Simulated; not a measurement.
# Sb3CuHo2KF3Co, r2SCAN: a self-consistent calculation at fixed positions

Program: an electronic-structure code (development build), plane waves with its own PAW datasets. The cell is a stack of two films. It was generated, and needn't be a real material.

## Input

Lengths are in Å, energies in eV and positions fractional. Keys for the starting density, mixing and convergence are left out.

```yaml
crystal:
  lattice:
    - [3.88837, 0.033068, 0.007682]
    - [-0.033068, -3.945222, 0.03283]
    - [0.025425, -0.108656, 12.958134]
  atoms:
    - { symbol: Sb, position: [0.749078, 0.887209, 0.316672] }
    - { symbol: Cu, position: [0.23986, 0.346658, 0.329228] }
    - { symbol: Ho, position: [0.714617, 0.362836, 0.147672] }
    - { symbol: Ho, position: [0.210859, 0.83406, 0.50458] }
    - { symbol: Sb, position: [0.747743, 0.312789, 0.580792] }
    - { symbol: Sb, position: [0.224836, 0.832474, 0.07806] }
    - { symbol: K, position: [0.294073, 0.388821, 0.926776] }
    - { symbol: F, position: [0.79816, 0.911623, 0.920296] }
    - { symbol: F, position: [0.797915, 0.357692, 0.764269] }
    - { symbol: F, position: [0.267815, 0.873197, 0.773734] }
    - { symbol: Co, position: [0.780208, 0.861633, 0.766915] }
kpoints:
  mp_grid: { grid: [5, 5, 2], shift: [0.0, 0.0, 0.0] }
magnetization:
  spin_polarized: false
scf:
  occupations: { method: gaussian, width: 0.0149 }
  lower_state_search: standard
hamiltonian:
  pseudopotentials: { kind: paw }
  xc: r2scan
total_charge: -1
basis:
  ecutwfc: 500
```

## Result

- Free energy: -57876.4988 eV per cell, -5261.4999 eV per atom (its zero depends on the PAW datasets)
- Energy extrapolated to zero smearing: -57876.4954 eV per cell
- Valence electrons: 154
- k-points at the start of the run: 26
- Spin: not polarised

Electrons near each atom are the smooth valence density's integral over a sphere (radii in Å: Sb 1.40, Cu 1.40, Ho 1.40, K 1.40, F 0.96, Co 1.39). The spheres may overlap, only waves up to 11 Å⁻¹ are summed, and the values aren't ionic charges.

| Atom | Electrons |
|---|---|
| Sb 1 | 13.35 |
| Cu 2 | 18.57 |
| Ho 3 | 19.22 |
| Ho 4 | 19.13 |
| Sb 5 | 13.33 |
| Sb 6 | 13.53 |
| K 7 | 8.05 |
| F 8 | 6.74 |
| F 9 | 6.78 |
| F 10 | 6.77 |
| Co 11 | 16.95 |

Long-wave Fourier components of the smooth valence density, as its integral over the cell times exp(-iG·r), in electrons:

| h k l | d, Å | Re | Im |
|---|---|---|---|
| 0 0 1 | 12.957 | -5.65 | -7.76 |
| 0 0 2 | 6.478 | -10.8 | 1.67 |
| 0 0 3 | 4.319 | -11.5 | -12.3 |
| 0 1 0 | 3.944 | 7.93 | 4.52 |
| 1 0 0 | 3.888 | 6.79 | 8.15 |
| 0 1 1 | 3.791 | -18.9 | 14.6 |
| 0 1 -1 | 3.756 | 12.9 | -13.9 |
| 1 0 1 | 3.728 | -19.5 | 14.8 |
| 1 0 -1 | 3.720 | 10.9 | 4.91 |
| 0 1 2 | 3.394 | -4.93 | 17.6 |
| 0 1 -2 | 3.344 | 8.84 | -0.76 |
| 1 0 2 | 3.340 | 17.4 | -25.9 |
| 1 0 -2 | 3.328 | -14.8 | -32.5 |
| 0 0 4 | 3.239 | 5.05 | -34.7 |

This state isn't known to be the ground state.
